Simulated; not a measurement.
# Pd4In4, HSE06: a self-consistent calculation at fixed positions

Program: an electronic-structure code (development build), plane waves with its own PAW datasets. The cell is a known structure type with other elements put in, then strained and with its atoms displaced. It was generated, and needn't be a real material.

## Input

Lengths are in Å, energies in eV and positions fractional. Keys for the starting density, mixing and convergence are left out.

```yaml
crystal:
  lattice:
    - [6.380533, 0.088519, -0.079096]
    - [0.083343, 6.020391, 0.007225]
    - [-0.048084, 0.004665, 3.779387]
  atoms:
    - { symbol: Pd, position: [0.252473, 0.027967, 0.22742] }
    - { symbol: Pd, position: [0.826282, 0.968538, 0.758106] }
    - { symbol: Pd, position: [0.637565, 0.495108, 0.744887] }
    - { symbol: Pd, position: [0.303361, 0.547295, 0.178254] }
    - { symbol: In, position: [0.553528, 0.214428, 0.200488] }
    - { symbol: In, position: [0.402115, 0.802184, 0.792288] }
    - { symbol: In, position: [0.094941, 0.274458, 0.782553] }
    - { symbol: In, position: [0.953817, 0.643869, 0.205909] }
kpoints:
  mp_grid: { grid: [2, 2, 3], shift: [0, 0, 0] }
magnetization:
  spin_polarized: false
scf:
  occupations: { method: fermi_dirac }
hamiltonian:
  pseudopotentials: { kind: paw }
  xc: hse06
basis:
  ecutwfc: 420
```

## Result

The hybrid ran on the mesh above. Its free energy and density were then corrected to a 3×3×5 mesh, by adding the change that a PBE run showed between the two meshes.

- Free energy: -50307.6379 eV per cell, -6288.4547 eV per atom (its zero depends on the PAW datasets)
- Valence electrons: 124
- k-points at the start of the run: 8
- Spin: not polarised

Electrons near each atom are the smooth valence density's integral over a sphere (radii in Å: Pd 1.40, In 1.40). The spheres may overlap, only waves up to 11 Å⁻¹ are summed, and the values aren't ionic charges.

| Atom | Electrons |
|---|---|
| Pd 1 | 17.91 |
| Pd 2 | 17.33 |
| Pd 3 | 17.57 |
| Pd 4 | 17.97 |
| In 5 | 11.89 |
| In 6 | 12.15 |
| In 7 | 11.71 |
| In 8 | 11.69 |

Long-wave Fourier components of the smooth valence density, as its integral over the cell times exp(-iG·r), in electrons:

| h k l | d, Å | Re | Im |
|---|---|---|---|
| 1 0 0 | 6.377 | -8.40 | -10.7 |
| 0 1 0 | 6.019 | -2.36 | 2.01 |
| 1 1 0 | 4.439 | 8.96 | -0.52 |
| 1 -1 0 | 4.318 | 8.60 | -2.56 |
| 0 0 1 | 3.779 | 17.6 | 1.78 |
| 1 0 -1 | 3.287 | 28.0 | -8.97 |
| 1 0 1 | 3.215 | -31.3 | -5.76 |
| 0 1 1 | 3.204 | -4.66 | 3.80 |
| 0 1 -1 | 3.196 | -0.93 | -1.55 |
| 2 0 0 | 3.189 | -12.4 | 5.47 |
| 0 2 0 | 3.009 | 21.5 | -9.18 |
| 1 1 -1 | 2.899 | -17.0 | -5.39 |
| 1 -1 -1 | 2.871 | 21.5 | -12.8 |
| 1 1 1 | 2.856 | 18.1 | 12.6 |

This state isn't known to be the ground state.
